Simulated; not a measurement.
# RhF4Mg2, PBE with spin-orbit coupling: a self-consistent calculation at fixed positions

Program: an electronic-structure code (development build), plane waves with its own PAW datasets. The cell is a known structure type with other elements put in, at an estimated volume. It was generated, and needn't be a real material.

## Input

Lengths are in Å, energies in eV and positions fractional. Keys for the starting density, mixing and convergence are left out.

```yaml
crystal:
  lattice:
    - [0.0, 3.532259, 0.0]
    - [3.532259, 0.0, 0.0]
    - [1.76613, 1.76613, -5.76483]
  atoms:
    - { symbol: Rh, position: [0.0, 0.0, 0.0], spin: 1, spin_axis: [0.28111, 0.28111, -0.91758] }
    - { symbol: F, position: [0.151, 0.151, 0.698] }
    - { symbol: F, position: [0.849, 0.849, 0.302] }
    - { symbol: Mg, position: [0.352, 0.352, 0.296] }
    - { symbol: Mg, position: [0.648, 0.648, 0.704] }
    - { symbol: F, position: [0.0, 0.5, 0.0] }
    - { symbol: F, position: [0.5, 0.0, 0.0] }
kpoints:
  mp_grid: { grid: [5, 5, 3], shift: [0.5, 0.5, 0.5] }
magnetization:
  noncollinear: true
  spin_orbit: true
scf:
  occupations: { method: fermi_dirac }
hamiltonian:
  pseudopotentials: { kind: paw_fr }
  xc: pbe
basis:
  ecutwfc: 420
```

## Result

- Free energy: -13474.9080 eV per cell, -1924.9869 eV per atom (its zero depends on the PAW datasets)
- Energy extrapolated to zero smearing: -13474.8695 eV per cell
- Valence electrons: 65
- k-points at the start of the run: 24
- Spin: spinor wavefunctions, with every site's spin moment under 0.01 μB

Electrons near each atom are the smooth valence density's integral over a sphere (radii in Å: Rh 1.40, F 0.96, Mg 1.40). The spheres may overlap, only waves up to 11 Å⁻¹ are summed, and the values aren't ionic charges.

| Atom | Electrons |
|---|---|
| Rh 1 | 19.80 |
| F 2 | 6.90 |
| F 3 | 6.90 |
| Mg 4 | 8.92 |
| Mg 5 | 8.92 |
| F 6 | 7.09 |
| F 7 | 7.09 |

Long-wave Fourier components of the smooth valence density, as its integral over the cell times exp(-iG·r), in electrons:

| h k l | d, Å | Re | Im |
|---|---|---|---|
| 0 0 1 | 5.765 | 18.4 | 0.00 |
| 0 1 1 | 3.377 | 9.50 | 0.00 |
| 1 0 1 | 3.377 | 9.50 | 0.00 |
| 0 1 0 | 3.377 | 9.50 | 0.00 |
| 1 0 0 | 3.377 | 9.50 | 0.00 |
| 0 0 2 | 2.882 | 1.07 | 0.00 |
| 0 1 2 | 2.601 | 12.3 | 0.00 |
| 1 0 2 | 2.601 | 12.3 | 0.00 |
| 0 1 -1 | 2.601 | 12.3 | 0.00 |
| 1 0 -1 | 2.601 | 12.3 | 0.00 |
| 1 -1 0 | 2.498 | 22.0 | 0.00 |
| 1 1 1 | 2.498 | 22.0 | 0.00 |
| 1 1 2 | 2.292 | -7.28 | 0.00 |
| 1 -1 1 | 2.292 | -7.28 | 0.00 |

This state isn't known to be the ground state.
